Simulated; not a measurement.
# Cl12Ru4, a composed functional: a self-consistent calculation at fixed positions

Program: an electronic-structure code (development build), plane waves with its own PAW datasets. The cell is a known structure type with other elements put in, at an estimated volume. It was generated, and needn't be a real material.

## Input

Lengths are in Å, energies in eV and positions fractional. Keys for the starting density, mixing and convergence are left out.

```yaml
crystal:
  lattice:
    - [-3.5149127, 4.96133741, 0.0]
    - [3.5149127, 0.0, 10.52956715]
    - [3.5149127, 4.96133741, 0.0]
  atoms:
    - { symbol: Cl, position: [0.2784, 0.0746, 0.4476] }
    - { symbol: Cl, position: [0.7962, 0.0746, 0.9778] }
    - { symbol: Cl, position: [0.9778, 0.4254, 0.7962] }
    - { symbol: Cl, position: [0.4476, 0.4254, 0.2784] }
    - { symbol: Cl, position: [0.7216, 0.9254, 0.5524] }
    - { symbol: Cl, position: [0.2038, 0.9254, 0.0222] }
    - { symbol: Cl, position: [0.0222, 0.5746, 0.2038] }
    - { symbol: Cl, position: [0.5524, 0.5746, 0.7216] }
    - { symbol: Ru, position: [0.04164, 0.08328, 0.20836] }
    - { symbol: Ru, position: [0.20836, 0.41672, 0.04164] }
    - { symbol: Ru, position: [0.95836, 0.91672, 0.79164] }
    - { symbol: Ru, position: [0.79164, 0.58328, 0.95836] }
    - { symbol: Cl, position: [0.3445, 0.25, 0.9055] }
    - { symbol: Cl, position: [0.9055, 0.25, 0.3445] }
    - { symbol: Cl, position: [0.6555, 0.75, 0.0945] }
    - { symbol: Cl, position: [0.0945, 0.75, 0.6555] }
kpoints:
  mp_grid: { grid: [3, 2, 3], shift: [0.0, 0.0, 0.0] }
magnetization:
  spin_polarized: false
scf:
  occupations: { method: fermi_dirac, width: 0.0256 }
  lower_state_search: "off"
hamiltonian:
  pseudopotentials: { kind: paw }
  xc: { exchange: { pbe: 0.18, slater: 0.82 }, correlation: pbesol }
basis:
  ecutwfc: 420
```

## Result

- Free energy: -35461.6338 eV per cell, -2216.3521 eV per atom (its zero depends on the PAW datasets)
- Energy extrapolated to zero smearing: -35461.5984 eV per cell
- Valence electrons: 148
- k-points at the start of the run: 8
- Spin: not polarised

Electrons near each atom are the smooth valence density's integral over a sphere (radii in Å: Cl 1.28, Ru 1.40). The spheres may overlap, only waves up to 11 Å⁻¹ are summed, and the values aren't ionic charges.

| Atom | Electrons |
|---|---|
| Cl 1 | 6.17 |
| Cl 2 | 6.17 |
| Cl 3 | 6.17 |
| Cl 4 | 6.17 |
| Cl 5 | 6.17 |
| Cl 6 | 6.17 |
| Cl 7 | 6.17 |
| Cl 8 | 6.17 |
| Ru 9 | 15.17 |
| Ru 10 | 15.17 |
| Ru 11 | 15.17 |
| Ru 12 | 15.17 |
| Cl 13 | 6.21 |
| Cl 14 | 6.21 |
| Cl 15 | 6.21 |
| Cl 16 | 6.21 |

Long-wave Fourier components of the smooth valence density, as the integral over the cell of the density times exp(-iG·r), in electrons:

| h k l | d, Å | Re | Im |
|---|---|---|---|
| 0 0 1 | 5.535 | 37.8 | 0.00 |
| 0 1 1 | 5.535 | -37.8 | 0.00 |
| 1 0 0 | 5.535 | 37.8 | 0.00 |
| 1 -1 0 | 5.535 | 37.8 | 0.00 |
| 0 2 0 | 5.265 | 30.6 | 0.00 |
| 1 1 1 | 4.488 | -26.8 | 0.00 |
| 1 -1 1 | 4.488 | 26.8 | 0.00 |
| 0 1 -1 | 4.442 | 3.05 | 0.00 |
| 0 2 1 | 4.442 | -3.05 | 0.00 |
| 1 1 0 | 4.442 | -3.05 | 0.00 |
| 1 -2 0 | 4.442 | -3.05 | 0.00 |
| 0 2 -1 | 3.395 | 25.3 | 0.00 |
| 1 2 0 | 3.395 | 25.3 | 0.00 |
| 1 -3 0 | 3.395 | 25.3 | 0.00 |

This state isn't known to be the ground state.
